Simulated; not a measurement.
# Yb2N2, r2SCAN: a self-consistent calculation at fixed positions

Program: an electronic-structure code (development build), plane waves with its own PAW datasets. The cell matches entry 9008771 of the Crystallography Open Database, at 0.980 times its volume per atom.

## Input

Lengths are in Å, energies in eV and positions fractional. Keys for the starting density, mixing and convergence are left out.

```yaml
crystal:
  lattice:
    - [2.37630595, 2.37630595, 4.7526119]
    - [-2.37630595, 2.37630595, 0.0]
    - [2.37630595, 2.37630595, 0.0]
  atoms:
    - { symbol: Yb, position: [0.0, 0.0, 0.0] }
    - { symbol: Yb, position: [0.5, 0.5, 0.0] }
    - { symbol: "N", position: [0.0, 0.5, 0.5] }
    - { symbol: "N", position: [0.5, 0.0, 0.5] }
kpoints:
  mp_grid: { grid: [4, 5, 7], shift: [0.5, 0.0, 0.0] }
magnetization:
  spin_polarized: true
scf:
  occupations: { method: fermi_dirac, width: 0.0399 }
hamiltonian:
  pseudopotentials: { kind: paw }
  xc: r2scan
basis:
  ecutwfc: 500
```

## Result

- Free energy: -28387.5741 eV per cell, -7096.8935 eV per atom (its zero depends on the PAW datasets)
- Energy extrapolated to zero smearing: -28387.5654 eV per cell
- Valence electrons: 58
- k-points at the start of the run: 70 (the crystal's symmetry wasn't imposed)
- Spin: collinear
- Total spin moment of the cell: about 1.9 μB

Electrons near each atom are the smooth valence density's integral over a sphere (radii in Å: Yb 1.40, N 1.02). The spheres may overlap, only waves up to 11 Å⁻¹ are summed, and the values aren't ionic charges. The spin moments are the program's own, from other spheres that don't overlap.

| Atom | Electrons | Spin moment, μB |
|---|---|---|
| Yb 1 | 22.19 | 0.85 |
| Yb 2 | 22.19 | 0.85 |
| N 3 | 4.92 | 0.10 |
| N 4 | 4.92 | 0.10 |

Long-wave Fourier components of the smooth valence density, as its integral over the cell times exp(-iG·r), in electrons:

| h k l | d, Å | Re | Im |
|---|---|---|---|
| 0 0 1 | 2.744 | 24.4 | 0.00 |
| 1 1 0 | 2.744 | 24.3 | 0.00 |
| 1 -1 0 | 2.744 | 24.3 | 0.00 |
| 2 0 1 | 2.744 | 24.4 | 0.00 |
| 1 1 1 | 2.376 | 33.3 | 0.00 |
| 1 -1 1 | 2.376 | 33.3 | 0.00 |
| 2 0 0 | 2.376 | 33.3 | 0.00 |
| 0 2 0 | 1.680 | 21.6 | 0.00 |
| 1 1 -1 | 1.680 | 21.6 | 0.00 |
| 1 -1 -1 | 1.680 | 21.6 | 0.00 |
| 2 0 2 | 1.680 | 21.6 | 0.00 |
| 3 1 1 | 1.680 | 21.6 | 0.00 |
| 3 -1 1 | 1.680 | 21.6 | 0.00 |
| 1 2 0 | 1.584 | -0.04 | 0.00 |

This state isn't known to be the ground state.
